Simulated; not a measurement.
# Sr4Cu6S4O4, r2SCAN: a self-consistent calculation at fixed positions

Program: an electronic-structure code (development build), plane waves with its own PAW datasets. The cell is a slab in vacuum. It was generated, and needn't be a real material.

## Input

Lengths are in Å, energies in eV and positions fractional. Keys for the starting density, mixing and convergence are left out.

```yaml
crystal:
  lattice:
    - [10.877327, 0.0, 0.0]
    - [-0.685961, -3.808054, 0.0]
    - [0.0, 0.0, 22.81751631]
  atoms:
    - { symbol: Sr, position: [0.35827, 0.735901, 0.48557126], spin: 0.0 }
    - { symbol: Sr, position: [0.542215, 0.766834, 0.62747918], spin: 0.0 }
    - { symbol: Sr, position: [0.898832, 0.485243, 0.40969679], spin: 0.0 }
    - { symbol: Sr, position: [0.103321, 0.549341, 0.55397164], spin: 0.0 }
    - { symbol: Cu, position: [0.132388, 0.034711, 0.44521998], spin: 1.0 }
    - { symbol: Cu, position: [0.337034, 0.172975, 0.59368617], spin: -1.0 }
    - { symbol: S, position: [0.363855, 0.162468, 0.37252083], spin: 0.0 }
    - { symbol: S, position: [0.571789, 0.28259, 0.51876532], spin: 0.0 }
    - { symbol: S, position: [0.669888, 0.798911, 0.38332386], spin: 0.0 }
    - { symbol: S, position: [0.879426, 0.930407, 0.52920587], spin: 0.0 }
    - { symbol: Cu, position: [0.572367, 0.253887, 0.41702804], spin: -1.0 }
    - { symbol: Cu, position: [0.777248, 0.383157, 0.55499067], spin: 1.0 }
    - { symbol: Cu, position: [0.655216, 0.802531, 0.49103188], spin: -1.0 }
    - { symbol: Cu, position: [0.851768, 0.936609, 0.62256407], spin: 1.0 }
    - { symbol: O, position: [0.018666, 0.041317, 0.37723129], spin: 0.0 }
    - { symbol: O, position: [0.211567, 0.099779, 0.51551439], spin: 0.0 }
    - { symbol: O, position: [0.100634, 0.586373, 0.45044235], spin: 0.0 }
    - { symbol: O, position: [0.309908, 0.669993, 0.58793208], spin: 0.0 }
kpoints:
  mp_grid: { grid: [2, 5, 1], shift: [0.5, 0.5, 0.0] }
magnetization:
  spin_polarized: true
scf:
  occupations: { method: fermi_dirac }
hamiltonian:
  pseudopotentials: { kind: paw }
  xc: r2scan
efield:
  axis: 3
  dipole_correction: true
  amplitude: -0.152
basis:
  ecutwfc: 500
```

## Result

- Free energy: -59910.8727 eV per cell, -3328.3818 eV per atom (its zero depends on the PAW datasets)
- Energy extrapolated to zero smearing: -59910.7581 eV per cell
- Valence electrons: 202
- k-points at the start of the run: 5
- Spin: collinear

Electrons near each atom are the smooth valence density's integral over a sphere (radii in Å: Sr 1.40, Cu 1.40, S 1.32, O 0.95). The spheres may overlap, only waves up to 11 Å⁻¹ are summed, and the values aren't ionic charges. The spin moments are the program's own, from other spheres that don't overlap.

| Atom | Electrons | Spin moment, μB |
|---|---|---|
| Sr 1 | 8.16 | 0.00 |
| Sr 2 | 8.00 | 0.00 |
| Sr 3 | 8.12 | 0.00 |
| Sr 4 | 8.24 | 0.00 |
| Cu 5 | 19.54 | 0.24 |
| Cu 6 | 18.71 | 0.01 |
| S 7 | 5.00 | 0.56 |
| S 8 | 5.64 | 0.01 |
| S 9 | 5.30 | 0.11 |
| S 10 | 5.55 | 0.03 |
| Cu 11 | 18.68 | 0.16 |
| Cu 12 | 18.77 | 0.01 |
| Cu 13 | 18.88 | 0.01 |
| Cu 14 | 18.46 | 0.04 |
| O 15 | 5.52 | 0.25 |
| O 16 | 5.76 | 0.01 |
| O 17 | 5.75 | 0.05 |
| O 18 | 5.70 | 0.00 |

Long-wave Fourier components of the smooth valence density, as its integral over the cell times exp(-iG·r), in electrons:

| h k l | d, Å | Re | Im |
|---|---|---|---|
| 0 0 1 | 22.817 | -175 | 8.52 |
| 0 0 2 | 11.409 | 109 | -11.7 |
| 1 0 0 | 10.705 | -7.31 | 13.8 |
| 1 0 1 | 9.691 | 2.08 | -11.8 |
| 1 0 -1 | 9.691 | 10.2 | -9.65 |
| 1 0 2 | 7.806 | 1.71 | 5.40 |
| 1 0 -2 | 7.806 | -8.78 | 2.27 |
| 0 0 3 | 7.606 | -33.0 | 7.70 |
| 1 0 3 | 6.200 | -2.49 | 0.55 |
| 1 0 -3 | 6.200 | 4.91 | 3.08 |
| 0 0 4 | 5.704 | -22.1 | 1.19 |
| 2 0 0 | 5.353 | -19.7 | -9.22 |
| 2 0 1 | 5.211 | -10.5 | -4.31 |
| 2 0 -1 | 5.211 | 49.9 | 32.2 |

This state isn't known to be the ground state.
